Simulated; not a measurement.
# C2Pt4Si6, r2SCAN: a self-consistent calculation at fixed positions

Program: an electronic-structure code (development build), plane waves with its own PAW datasets. The cell is a slab in vacuum. It was generated, and needn't be a real material.

## Input

Lengths are in Å, energies in eV and positions fractional. Keys for the starting density, mixing and convergence are left out.

```yaml
crystal:
  lattice:
    - [8.761753, 0.0, 0.0]
    - [-0.038571, -3.371836, 0.0]
    - [0.0, 0.0, 21.45774174]
  atoms:
    - { symbol: C, position: [0.617066, 0.996535, 0.43185355] }
    - { symbol: C, position: [0.38294, 0.031139, 0.55587457] }
    - { symbol: Pt, position: [0.032482, 0.492848, 0.43129288] }
    - { symbol: Pt, position: [0.954301, 0.510372, 0.5586584] }
    - { symbol: Pt, position: [0.297229, 0.997687, 0.43150123] }
    - { symbol: Pt, position: [0.711824, 0.980109, 0.56006407] }
    - { symbol: Si, position: [0.22004, 0.474332, 0.60387257] }
    - { symbol: Si, position: [0.767529, 0.477533, 0.48088537] }
    - { symbol: Si, position: [0.438386, 0.507175, 0.47587114] }
    - { symbol: Si, position: [0.566949, 0.506144, 0.59854437] }
    - { symbol: Si, position: [0.114484, 0.028182, 0.52529651] }
    - { symbol: Si, position: [0.858755, 0.032139, 0.39612743] }
kpoints:
  mp_grid: { grid: [2, 5, 1], shift: [0.0, 0.0, 0.0] }
magnetization:
  spin_polarized: false
scf:
  occupations: { method: fermi_dirac }
  lower_state_search: "off"
hamiltonian:
  pseudopotentials: { kind: paw }
  xc: r2scan
efield:
  axis: 3
  dipole_correction: true
basis:
  ecutwfc: 500
```

## Result

- Free energy: -54474.5059 eV per cell, -4539.5422 eV per atom (its zero depends on the PAW datasets)
- Energy extrapolated to zero smearing: -54474.4318 eV per cell
- Valence electrons: 104
- k-points at the start of the run: 6
- Spin: not polarised

Electrons near each atom are the smooth valence density's integral over a sphere (radii in Å: C 1.06, Pt 1.40, Si 1.40). The spheres may overlap, only waves up to 11 Å⁻¹ are summed, and the values aren't ionic charges.

| Atom | Electrons |
|---|---|
| C 1 | 3.32 |
| C 2 | 3.37 |
| Pt 3 | 17.18 |
| Pt 4 | 17.41 |
| Pt 5 | 17.13 |
| Pt 6 | 17.47 |
| Si 7 | 3.12 |
| Si 8 | 3.82 |
| Si 9 | 3.51 |
| Si 10 | 3.53 |
| Si 11 | 3.85 |
| Si 12 | 3.42 |

Long-wave Fourier components of the smooth valence density, as its integral over the cell times exp(-iG·r), in electrons:

| h k l | d, Å | Re | Im |
|---|---|---|---|
| 0 0 1 | 21.458 | -93.7 | -0.37 |
| 0 0 2 | 10.729 | 66.5 | 0.61 |
| 1 0 0 | 8.761 | 17.7 | 2.14 |
| 1 0 1 | 8.111 | -26.6 | -4.38 |
| 1 0 -1 | 8.111 | -5.48 | -0.16 |
| 0 0 3 | 7.153 | -31.3 | -0.40 |
| 1 0 2 | 6.786 | 31.4 | 5.38 |
| 1 0 -2 | 6.786 | -8.02 | -0.25 |
| 1 0 3 | 5.541 | -31.4 | -4.45 |
| 1 0 -3 | 5.541 | 20.1 | -1.20 |
| 0 0 4 | 5.364 | -2.16 | -0.70 |
| 1 0 4 | 4.575 | 26.7 | 1.99 |
| 1 0 -4 | 4.575 | -27.8 | 3.66 |
| 2 0 0 | 4.381 | -0.02 | 2.90 |

This state isn't known to be the ground state.
